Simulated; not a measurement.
# P2K6, a composed functional: a self-consistent calculation at fixed positions

Program: an electronic-structure code (development build), plane waves with its own PAW datasets. The cell matches entry 1537335 of the Crystallography Open Database, at 1.023 times its volume per atom.

## Input

Lengths are in Å, energies in eV and positions fractional. Keys for the starting density, mixing and convergence are left out.

```yaml
crystal:
  lattice:
    - [5.73428235, 0.0, 0.0]
    - [-2.86714117, 4.96603361, 0.0]
    - [0.0, 0.0, 10.1264343]
  atoms:
    - { symbol: P, position: [0.3333, 0.6667, 0.25] }
    - { symbol: P, position: [0.6666, 0.3333, 0.75] }
    - { symbol: K, position: [0.3333, 0.6667, 0.5833] }
    - { symbol: K, position: [0.6666, 0.3333, 0.0833] }
    - { symbol: K, position: [0.3333, 0.6667, 0.9167] }
    - { symbol: K, position: [0.6667, 0.3334, 0.4167] }
    - { symbol: K, position: [0.0, 0.0, 0.25] }
    - { symbol: K, position: [0.0, 0.0, 0.75] }
kpoints:
  mp_grid: { grid: [4, 4, 2], shift: [0.0, 0.0, 0.0] }
magnetization:
  spin_polarized: false
scf:
  occupations: { method: fermi_dirac }
  lower_state_search: "off"
hamiltonian:
  pseudopotentials: { kind: paw }
  xc: { exchange: r2scan, correlation: pbe }
basis:
  ecutwfc: 500
```

## Result

- Free energy: -10776.7468 eV per cell, -1347.0933 eV per atom (its zero depends on the PAW datasets)
- Energy extrapolated to zero smearing: -10776.7446 eV per cell
- Valence electrons: 64
- k-points at the start of the run: 20
- Spin: not polarised

Electrons near each atom are the smooth valence density's integral over a sphere (radii in Å: P 1.39, K 1.40). The spheres may overlap, only waves up to 11 Å⁻¹ are summed, and the values aren't ionic charges.

| Atom | Electrons |
|---|---|
| P 1 | 4.23 |
| P 2 | 4.23 |
| K 3 | 7.84 |
| K 4 | 7.84 |
| K 5 | 7.84 |
| K 6 | 7.84 |
| K 7 | 7.86 |
| K 8 | 7.86 |

Long-wave Fourier components of the smooth valence density, as its integral over the cell times exp(-iG·r), in electrons:

| h k l | d, Å | Re | Im |
|---|---|---|---|
| 0 0 2 | 5.063 | -8.16 | 0.00 |
| 1 0 0 | 4.966 | -4.03 | 0.00 |
| 1 -1 0 | 4.966 | -4.03 | -0.01 |
| 0 1 0 | 4.966 | -4.02 | 0.00 |
| 1 0 1 | 4.459 | 5.26 | 0.00 |
| 1 0 -1 | 4.459 | -5.27 | 0.00 |
| 1 -1 1 | 4.459 | -5.26 | 0.00 |
| 1 -1 -1 | 4.459 | 5.26 | 0.00 |
| 0 1 1 | 4.459 | -5.26 | 0.00 |
| 0 1 -1 | 4.459 | 5.27 | 0.00 |
| 1 0 2 | 3.545 | -14.9 | 0.00 |
| 1 0 -2 | 3.545 | -14.9 | 0.00 |
| 1 -1 2 | 3.545 | -14.9 | 0.00 |
| 1 -1 -2 | 3.545 | -14.9 | 0.00 |

This state isn't known to be the ground state.
